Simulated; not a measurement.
# ScPb2, r2SCAN: a self-consistent calculation at fixed positions

Program: an electronic-structure code (development build), plane waves with its own PAW datasets. The cell is a known structure type with other elements put in, then strained and with its atoms displaced. It was generated, and needn't be a real material.

## Input

Lengths are in Å, energies in eV and positions fractional. Keys for the starting density, mixing and convergence are left out.

```yaml
crystal:
  lattice:
    - [-0.029681, 3.148568, 3.138066]
    - [3.151689, -0.025159, 3.133544]
    - [3.160659, 3.153016, -0.034129]
  atoms:
    - { symbol: Sc, position: [0.017823, 0.96328, 0.982851] }
    - { symbol: Pb, position: [0.241869, 0.192361, 0.288629] }
    - { symbol: Pb, position: [0.70452, 0.805509, 0.749236] }
kpoints:
  mp_grid: { grid: [5, 5, 5], shift: [0.5, 0.5, 0.0] }
magnetization:
  spin_polarized: false
scf:
  occupations: { method: fermi_dirac }
  lower_state_search: "off"
hamiltonian:
  pseudopotentials: { kind: paw }
  xc: r2scan
basis:
  ecutwfc: 500
```

## Result

- Free energy: -25979.6486 eV per cell, -8659.8829 eV per atom (its zero depends on the PAW datasets)
- Energy extrapolated to zero smearing: -25979.6205 eV per cell
- Valence electrons: 39
- k-points at the start of the run: 63
- Spin: not polarised

Electrons near each atom are the smooth valence density's integral over a sphere (radii in Å: Sc 1.40, Pb 1.40). The spheres may overlap, only waves up to 11 Å⁻¹ are summed, and the values aren't ionic charges.

| Atom | Electrons |
|---|---|
| Sc 1 | 10.18 |
| Pb 2 | 12.48 |
| Pb 3 | 12.49 |

Long-wave Fourier components of the smooth valence density, as its integral over the cell times exp(-iG·r), in electrons:

| h k l | d, Å | Re | Im |
|---|---|---|---|
| 0 0 1 | 3.670 | 5.17 | 1.11 |
| 1 0 0 | 3.663 | 5.29 | -1.23 |
| 0 1 0 | 3.656 | 13.4 | 1.75 |
| 1 1 1 | 3.617 | 5.12 | 1.56 |
| 0 1 1 | 3.171 | -9.09 | 4.00 |
| 1 0 1 | 3.163 | -8.73 | -0.79 |
| 1 1 0 | 3.153 | -8.54 | -1.90 |
| 1 0 -1 | 2.249 | 14.5 | 1.90 |
| 1 -1 0 | 2.247 | 13.6 | -0.13 |
| 0 1 -1 | 2.244 | 13.8 | 1.72 |
| 1 1 2 | 2.232 | 14.6 | 0.89 |
| 2 1 1 | 2.223 | 14.5 | 2.78 |
| 1 2 1 | 2.222 | 13.3 | 2.65 |
| 1 -1 -1 | 1.919 | 6.05 | -0.95 |

This state isn't known to be the ground state.
